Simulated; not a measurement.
# Co4P4, PBE: a self-consistent calculation at fixed positions

Program: an electronic-structure code (development build), plane waves with its own PAW datasets. The cell is a known structure type with other elements put in, at an estimated volume. It was generated, and needn't be a real material.

## Input

Lengths are in Å, energies in eV and positions fractional. Keys for the starting density, mixing and convergence are left out.

```yaml
crystal:
  lattice:
    - [5.560628, 0.0, 0.0]
    - [0.0, 5.013945, 0.0]
    - [0.0, 0.0, 3.276308]
  atoms:
    - { symbol: Co, position: [0.25, 0.0, 0.25] }
    - { symbol: Co, position: [0.75, 0.0, 0.75] }
    - { symbol: Co, position: [0.75, 0.5, 0.75] }
    - { symbol: Co, position: [0.25, 0.5, 0.25] }
    - { symbol: P, position: [0.6, 0.25, 0.25] }
    - { symbol: P, position: [0.4, 0.75, 0.75] }
    - { symbol: P, position: [0.1, 0.25, 0.75] }
    - { symbol: P, position: [0.9, 0.75, 0.25] }
kpoints:
  mp_grid: { grid: [3, 4, 6], shift: [0.5, 0.5, 0.0] }
magnetization:
  spin_polarized: false
scf:
  occupations: { method: fermi_dirac }
  lower_state_search: "off"
hamiltonian:
  pseudopotentials: { kind: paw }
  xc: pbe
basis:
  ecutwfc: 420
```

## Result

- Free energy: -23530.9884 eV per cell, -2941.3736 eV per atom (its zero depends on the PAW datasets)
- Energy extrapolated to zero smearing: -23530.8965 eV per cell
- Valence electrons: 88
- k-points at the start of the run: 16
- Spin: not polarised

Electrons near each atom are the smooth valence density's integral over a sphere (radii in Å: Co 1.39, P 1.39). The spheres may overlap, only waves up to 11 Å⁻¹ are summed, and the values aren't ionic charges.

| Atom | Electrons |
|---|---|
| Co 1 | 17.68 |
| Co 2 | 17.68 |
| Co 3 | 17.68 |
| Co 4 | 17.68 |
| P 5 | 5.11 |
| P 6 | 5.11 |
| P 7 | 5.11 |
| P 8 | 5.11 |

Long-wave Fourier components of the smooth valence density, as its integral over the cell times exp(-iG·r), in electrons:

| h k l | d, Å | Re | Im |
|---|---|---|---|
| 1 0 1 | 2.823 | -45.3 | 0.00 |
| 1 0 -1 | 2.823 | 45.3 | 0.00 |
| 2 0 0 | 2.780 | -46.7 | 0.00 |
| 0 2 0 | 2.507 | 41.4 | 0.00 |
| 1 1 1 | 2.460 | 3.18 | 0.00 |
| 1 1 -1 | 2.460 | -3.18 | 0.00 |
| 1 -1 1 | 2.460 | -3.18 | 0.00 |
| 1 -1 -1 | 2.460 | 3.18 | 0.00 |
| 2 1 0 | 2.432 | -3.66 | 0.00 |
| 2 -1 0 | 2.432 | 3.66 | 0.00 |
| 1 2 1 | 1.874 | -36.3 | 0.00 |
| 1 2 -1 | 1.874 | 36.3 | 0.00 |
| 1 -2 1 | 1.874 | -36.3 | 0.00 |
| 1 -2 -1 | 1.874 | 36.3 | 0.00 |

This state isn't known to be the ground state.
